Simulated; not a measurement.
# YSi2Pt2, a composed functional: a self-consistent calculation at fixed positions

Program: an electronic-structure code (development build), plane waves with its own PAW datasets. The cell is strained, with displaced atoms. It was generated, and needn't be a real material.

## Input

Lengths are in Å, energies in eV and positions fractional. Keys for the starting density, mixing and convergence are left out.

```yaml
crystal:
  lattice:
    - [-0.025703, 4.153398, -0.034628]
    - [4.318689, -0.025703, 0.078591]
    - [2.053808, 2.104686, -4.838509]
  atoms:
    - { symbol: "Y", position: [0.971718, 0.022353, 0.001602] }
    - { symbol: Si, position: [0.411557, 0.404755, 0.275082] }
    - { symbol: Si, position: [0.608675, 0.642317, 0.756403] }
    - { symbol: Pt, position: [0.724261, 0.30672, 0.524818] }
    - { symbol: Pt, position: [0.301002, 0.792125, 0.46833] }
kpoints:
  mp_grid: { grid: [5, 5, 4], shift: [0.5, 0.0, 0.0] }
magnetization:
  spin_polarized: false
scf:
  occupations: { method: fermi_dirac, width: 0.03 }
  lower_state_search: "off"
hamiltonian:
  pseudopotentials: { kind: paw }
  xc: { exchange: r2scan, correlation: pbesol }
basis:
  ecutwfc: 500
```

## Result

- Free energy: -30253.9422 eV per cell, -6050.7884 eV per atom (its zero depends on the PAW datasets)
- Energy extrapolated to zero smearing: -30253.9386 eV per cell
- Valence electrons: 55
- k-points at the start of the run: 51
- Spin: not polarised

Electrons near each atom are the smooth valence density's integral over a sphere (radii in Å: Y 1.40, Si 1.40, Pt 1.40). The spheres may overlap, only waves up to 11 Å⁻¹ are summed, and the values aren't ionic charges.

| Atom | Electrons |
|---|---|
| Y 1 | 8.81 |
| Si 2 | 4.16 |
| Si 3 | 3.91 |
| Pt 4 | 17.46 |
| Pt 5 | 17.40 |

Long-wave Fourier components of the smooth valence density, as its integral over the cell times exp(-iG·r), in electrons:

| h k l | d, Å | Re | Im |
|---|---|---|---|
| 0 0 1 | 4.857 | -21.3 | -0.69 |
| 0 1 0 | 4.000 | 2.76 | -0.13 |
| 0 1 1 | 3.891 | 9.97 | -2.10 |
| 1 0 1 | 3.841 | 6.27 | 1.36 |
| 1 0 0 | 3.796 | -2.78 | 1.88 |
| 1 -1 0 | 3.010 | -13.4 | -3.04 |
| 1 1 1 | 2.975 | -13.2 | 7.37 |
| 0 1 -1 | 2.638 | 2.97 | 0.21 |
| 1 -1 1 | 2.603 | 22.0 | 6.02 |
| 1 0 2 | 2.574 | 7.39 | 0.32 |
| 1 1 0 | 2.553 | 21.1 | -6.75 |
| 0 1 2 | 2.545 | -1.93 | 0.92 |
| 1 0 -1 | 2.534 | 12.2 | 0.04 |
| 1 1 2 | 2.522 | 20.6 | -5.87 |

This state isn't known to be the ground state.
